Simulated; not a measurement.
# Cr2Ge2Li2, HSE06: a self-consistent calculation at fixed positions

Program: an electronic-structure code (development build), plane waves with its own PAW datasets. The cell is a known structure type with other elements put in, at an estimated volume. It was generated, and needn't be a real material.

## Input

Lengths are in Å, energies in eV and positions fractional. Keys for the starting density, mixing and convergence are left out.

```yaml
crystal:
  lattice:
    - [3.951414, 0.0, 0.0]
    - [-1.975707, 3.422028, 0.0]
    - [0.0, 0.0, 6.419746]
  atoms:
    - { symbol: Cr, position: [0.3333, 0.6667, 0.059], spin: 3.0 }
    - { symbol: Cr, position: [0.6666, 0.3333, 0.559], spin: 3.0 }
    - { symbol: Ge, position: [0.3333, 0.6667, 0.444] }
    - { symbol: Ge, position: [0.6666, 0.3333, 0.944] }
    - { symbol: Li, position: [0.0, 0.0, 0.247] }
    - { symbol: Li, position: [0.0, 0.0, 0.747] }
kpoints:
  mp_grid: { grid: [3, 3, 2], shift: [0, 0, 0] }
magnetization:
  spin_polarized: true
scf:
  occupations: { method: fermi_dirac, width: 0.0276 }
hamiltonian:
  pseudopotentials: { kind: paw }
  xc: hse06
basis:
  ecutwfc: 420
```

## Result

The hybrid ran on the mesh above. Its free energy and density were then corrected to a 5×5×3 mesh, by adding the change that a PBE run showed between the two meshes.

- Free energy: -15753.8696 eV per cell, -2625.6449 eV per atom (its zero depends on the PAW datasets)
- Valence electrons: 62
- k-points at the start of the run: 8
- Spin: collinear
- Total spin moment of the cell: about 6.1 μB

Electrons near each atom are the smooth valence density's integral over a sphere (radii in Å: Cr 1.40, Ge 1.40, Li 1.40). The spheres may overlap, only waves up to 11 Å⁻¹ are summed, and the values aren't ionic charges. The spin moments are the program's own, from other spheres that don't overlap.

| Atom | Electrons | Spin moment, μB |
|---|---|---|
| Cr 1 | 13.47 | 3.17 |
| Cr 2 | 13.47 | 3.17 |
| Ge 3 | 13.32 | -0.26 |
| Ge 4 | 13.32 | -0.26 |
| Li 5 | 3.04 | -0.01 |
| Li 6 | 3.04 | -0.01 |

Long-wave Fourier components of the smooth valence density, as its integral over the cell times exp(-iG·r), in electrons:

| h k l | d, Å | Re | Im |
|---|---|---|---|
| 0 1 0 | 3.422 | -16.6 | 0.00 |
| 1 0 0 | 3.422 | -16.6 | -0.01 |
| 1 -1 0 | 3.422 | -16.6 | -0.01 |
| 0 0 2 | 3.210 | 26.0 | -0.30 |
| 0 1 1 | 3.020 | 11.7 | -0.64 |
| 0 1 -1 | 3.020 | -11.7 | -0.64 |
| 1 0 1 | 3.020 | -11.7 | 0.64 |
| 1 0 -1 | 3.020 | 11.7 | 0.64 |
| 1 -1 1 | 3.020 | 11.7 | -0.64 |
| 1 -1 -1 | 3.020 | -11.7 | -0.64 |
| 0 1 2 | 2.341 | -15.2 | -0.14 |
| 0 1 -2 | 2.341 | -15.2 | 0.14 |
| 1 0 2 | 2.341 | -15.2 | -0.14 |
| 1 0 -2 | 2.341 | -15.2 | 0.13 |

This state isn't known to be the ground state.
